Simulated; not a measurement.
# OsCs2Br6, LDA +U with spin-orbit coupling: a self-consistent calculation at fixed positions

Program: an electronic-structure code (development build), plane waves with its own PAW datasets. The cell is a known structure type with other elements put in, at an estimated volume. It was generated, and needn't be a real material.

## Input

Lengths are in Å, energies in eV and positions fractional. Keys for the starting density, mixing and convergence are left out.

```yaml
crystal:
  lattice:
    - [0.0, 5.63013322, 5.63013322]
    - [5.63013322, 0.0, 5.63013322]
    - [5.63013322, 5.63013322, 0.0]
  atoms:
    - { symbol: Os, position: [0.0, 0.0, 0.0] }
    - { symbol: Cs, position: [0.25, 0.25, 0.25] }
    - { symbol: Cs, position: [0.75, 0.75, 0.75] }
    - { symbol: Br, position: [0.777956725, 0.222043275, 0.222043275] }
    - { symbol: Br, position: [0.222043275, 0.777956725, 0.777956725] }
    - { symbol: Br, position: [0.222043275, 0.777956725, 0.222043275] }
    - { symbol: Br, position: [0.777956725, 0.222043275, 0.777956725] }
    - { symbol: Br, position: [0.222043275, 0.222043275, 0.777956725] }
    - { symbol: Br, position: [0.777956725, 0.777956725, 0.222043275] }
kpoints:
  mp_grid: { grid: [3, 3, 3], shift: [0.0, 0.0, 0.0] }
magnetization:
  noncollinear: true
  spin_orbit: true
scf:
  occupations: { method: gaussian, width: 0.0402 }
hamiltonian:
  pseudopotentials: { kind: paw_fr }
  xc: lda
  hubbard:
    projectors: all-electron-ortho-atomic
    sites: [{ species: Os, l: d, u_eff: 2.35 }]
basis:
  ecutwfc: 420
```

## Result

- Free energy: -38336.0092 eV per cell, -4259.5566 eV per atom (its zero depends on the PAW datasets)
- Energy extrapolated to zero smearing: -38336.0092 eV per cell
- Valence electrons: 76
- k-points at the start of the run: 4
- Spin: spinor wavefunctions, with every site's spin moment under 0.01 μB

Electrons near each atom are the smooth valence density's integral over a sphere (radii in Å: Os 1.40, Cs 1.40, Br 1.40). The spheres may overlap, only waves up to 11 Å⁻¹ are summed, and the values aren't ionic charges.

| Atom | Electrons |
|---|---|
| Os 1 | 14.69 |
| Cs 2 | 6.65 |
| Cs 3 | 6.65 |
| Br 4 | 6.07 |
| Br 5 | 6.07 |
| Br 6 | 6.07 |
| Br 7 | 6.07 |
| Br 8 | 6.07 |
| Br 9 | 6.07 |

Eigenvalues of the Hubbard occupation matrices (spin and orbital together):

- Os 1 5d: 0.30 0.30 0.50 0.50 0.50 0.50 0.99 0.99 0.99 0.99

Long-wave Fourier components of the smooth valence density, as its integral over the cell times exp(-iG·r), in electrons:

| h k l | d, Å | Re | Im |
|---|---|---|---|
| 0 0 1 | 6.501 | 20.0 | 0.00 |
| 0 1 0 | 6.501 | 20.0 | 0.00 |
| 1 0 0 | 6.501 | 20.0 | 0.00 |
| 1 1 1 | 6.501 | 20.0 | 0.00 |
| 0 1 1 | 5.630 | 12.3 | 0.00 |
| 1 0 1 | 5.630 | 12.3 | 0.00 |
| 1 1 0 | 5.630 | 12.3 | 0.00 |
| 0 1 -1 | 3.981 | 12.9 | 0.00 |
| 1 0 -1 | 3.981 | 12.9 | 0.00 |
| 1 1 2 | 3.981 | 12.9 | 0.00 |
| 1 2 1 | 3.981 | 12.9 | 0.00 |
| 1 -1 0 | 3.981 | 12.9 | 0.00 |
| 2 1 1 | 3.981 | 12.9 | 0.00 |
| 0 1 2 | 3.395 | 8.90 | 0.00 |

A later search on this cell and these settings reached a state 2.1 meV per atom lower, so the state above isn't the ground state.
